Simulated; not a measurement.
# BZrPd3, PBE: a self-consistent calculation at fixed positions

Program: an electronic-structure code (development build), plane waves with its own PAW datasets. The cell is a known structure type with other elements put in, then strained and with its atoms displaced. It was generated, and needn't be a real material.

## Input

Lengths are in Å, energies in eV and positions fractional. Keys for the starting density, mixing and convergence are left out.

```yaml
crystal:
  lattice:
    - [3.870496, -0.059229, -0.091782]
    - [-0.059229, 3.85291, -0.132149]
    - [-0.091782, -0.132149, 3.987577]
  atoms:
    - { symbol: B, position: [0.501219, 0.490944, 0.494863] }
    - { symbol: Zr, position: [0.000621, 0.998182, 0.99848] }
    - { symbol: Pd, position: [0.008998, 0.483629, 0.504388] }
    - { symbol: Pd, position: [0.502548, 0.99065, 0.499687] }
    - { symbol: Pd, position: [0.497822, 0.487185, 0.997648] }
kpoints:
  mp_grid: { grid: [5, 5, 5], shift: [0.5, 0.0, 0.5] }
magnetization:
  spin_polarized: false
scf:
  occupations: { method: fermi_dirac }
  lower_state_search: "off"
hamiltonian:
  pseudopotentials: { kind: paw }
  xc: pbe
basis:
  ecutwfc: 420
```

## Result

- Free energy: -25256.7038 eV per cell, -5051.3408 eV per atom (its zero depends on the PAW datasets)
- Energy extrapolated to zero smearing: -25256.6360 eV per cell
- Valence electrons: 69
- k-points at the start of the run: 63
- Spin: not polarised

Electrons near each atom are the smooth valence density's integral over a sphere (radii in Å: B 1.15, Zr 1.40, Pd 1.40). The spheres may overlap, only waves up to 11 Å⁻¹ are summed, and the values aren't ionic charges.

| Atom | Electrons |
|---|---|
| B 1 | 4.26 |
| Zr 2 | 10.32 |
| Pd 3 | 18.22 |
| Pd 4 | 18.23 |
| Pd 5 | 18.13 |

Long-wave Fourier components of the smooth valence density, as its integral over the cell times exp(-iG·r), in electrons:

| h k l | d, Å | Re | Im |
|---|---|---|---|
| 0 0 1 | 3.977 | -8.05 | 0.57 |
| 1 0 0 | 3.866 | -8.01 | -0.76 |
| 0 1 0 | 3.845 | -7.89 | -1.73 |
| 0 1 -1 | 2.864 | -4.38 | 0.12 |
| 1 0 -1 | 2.841 | -4.33 | 0.00 |
| 1 -1 0 | 2.772 | -4.18 | 1.67 |
| 1 0 1 | 2.708 | -4.27 | 0.51 |
| 1 1 0 | 2.682 | -4.34 | 0.15 |
| 0 1 1 | 2.674 | -4.27 | -0.64 |
| 1 1 -1 | 2.313 | 30.1 | 1.71 |
| 1 -1 1 | 2.290 | 29.6 | -2.76 |
| 1 -1 -1 | 2.259 | 29.2 | -2.55 |
| 1 1 1 | 2.144 | 27.3 | 1.40 |
| 0 0 2 | 1.989 | 25.5 | -0.06 |

This state isn't known to be the ground state.
